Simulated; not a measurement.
# Pt2Cs4I12, a composed functional: a self-consistent calculation at fixed positions

Program: an electronic-structure code (development build), plane waves with its own PAW datasets. The cell is a slab in vacuum. It was generated, and needn't be a real material.

## Input

Lengths are in Å, energies in eV and positions fractional. Keys for the starting density, mixing and convergence are left out.

```yaml
crystal:
  lattice:
    - [7.726862, 0.0, 0.0]
    - [-2.669705, 7.019809, 0.0]
    - [0.0, 0.0, 21.328351]
  atoms:
    - { symbol: Pt, position: [0.061744, 0.964466, 0.039214] }
    - { symbol: Pt, position: [0.594011, 0.519396, 0.308833] }
    - { symbol: Cs, position: [0.412205, 0.581486, 0.088874] }
    - { symbol: Cs, position: [0.953309, 0.16775, 0.389829] }
    - { symbol: Cs, position: [0.192593, 0.861344, 0.249117] }
    - { symbol: Cs, position: [0.70086, 0.411333, 0.542896] }
    - { symbol: I, position: [0.250192, 0.411843, 0.255254] }
    - { symbol: I, position: [0.817069, 0.982267, 0.547271] }
    - { symbol: I, position: [0.918343, 0.651818, 0.084349] }
    - { symbol: I, position: [0.516245, 0.216624, 0.380156] }
    - { symbol: I, position: [0.395539, 0.069776, 0.082572] }
    - { symbol: I, position: [0.929151, 0.628611, 0.380889] }
    - { symbol: I, position: [0.685102, 0.785592, 0.266446] }
    - { symbol: I, position: [0.194686, 0.360426, 0.547598] }
    - { symbol: I, position: [0.757854, 0.339148, 0.198634] }
    - { symbol: I, position: [0.268634, 0.882539, 0.503433] }
    - { symbol: I, position: [0.876859, 0.124025, 0.121158] }
    - { symbol: I, position: [0.399239, 0.714729, 0.42423] }
kpoints:
  mp_grid: { grid: [3, 3, 1], shift: [0.0, 0.5, 0.0] }
magnetization:
  spin_polarized: false
scf:
  occupations: { method: fermi_dirac }
  lower_state_search: "off"
hamiltonian:
  pseudopotentials: { kind: paw }
  xc: { exchange: { slater: 0.52, rpw86: 0.48 }, correlation: lyp }
basis:
  ecutwfc: 420
```

## Result

- Free energy: -136056.5499 eV per cell, -7558.6972 eV per atom (its zero depends on the PAW datasets)
- Energy extrapolated to zero smearing: -136056.3985 eV per cell
- Valence electrons: 276
- k-points at the start of the run: 5
- Spin: not polarised

Electrons near each atom are the smooth valence density's integral over a sphere (radii in Å: Pt 1.40, Cs 1.40, I 1.40). The spheres may overlap, only waves up to 11 Å⁻¹ are summed, and the values aren't ionic charges.

| Atom | Electrons |
|---|---|
| Pt 1 | 16.97 |
| Pt 2 | 17.48 |
| Cs 3 | 6.64 |
| Cs 4 | 6.67 |
| Cs 5 | 6.66 |
| Cs 6 | 6.65 |
| I 7 | 15.09 |
| I 8 | 15.03 |
| I 9 | 15.18 |
| I 10 | 15.16 |
| I 11 | 15.10 |
| I 12 | 15.08 |
| I 13 | 15.75 |
| I 14 | 15.02 |
| I 15 | 15.08 |
| I 16 | 15.10 |
| I 17 | 15.07 |
| I 18 | 15.10 |

Long-wave Fourier components of the smooth valence density, as its integral over the cell times exp(-iG·r), in electrons:

| h k l | d, Å | Re | Im |
|---|---|---|---|
| 0 0 1 | 21.328 | -41.1 | -136 |
| 0 0 2 | 10.664 | 32.9 | -23.1 |
| 1 0 0 | 7.222 | 5.58 | 7.76 |
| 0 0 3 | 7.109 | -9.44 | -22.4 |
| 0 1 0 | 7.020 | -0.05 | 4.84 |
| 1 0 1 | 6.841 | 43.0 | 18.8 |
| 1 0 -1 | 6.841 | 4.24 | -4.67 |
| 0 1 1 | 6.668 | 24.6 | 16.7 |
| 0 1 -1 | 6.668 | 16.6 | -26.5 |
| 1 -1 0 | 6.269 | 14.6 | -13.9 |
| 1 -1 1 | 6.015 | -8.91 | -29.9 |
| 1 -1 -1 | 6.015 | 22.0 | -17.0 |
| 1 0 2 | 5.980 | 27.3 | -65.0 |
| 1 0 -2 | 5.980 | 20.2 | 2.52 |

This state isn't known to be the ground state.
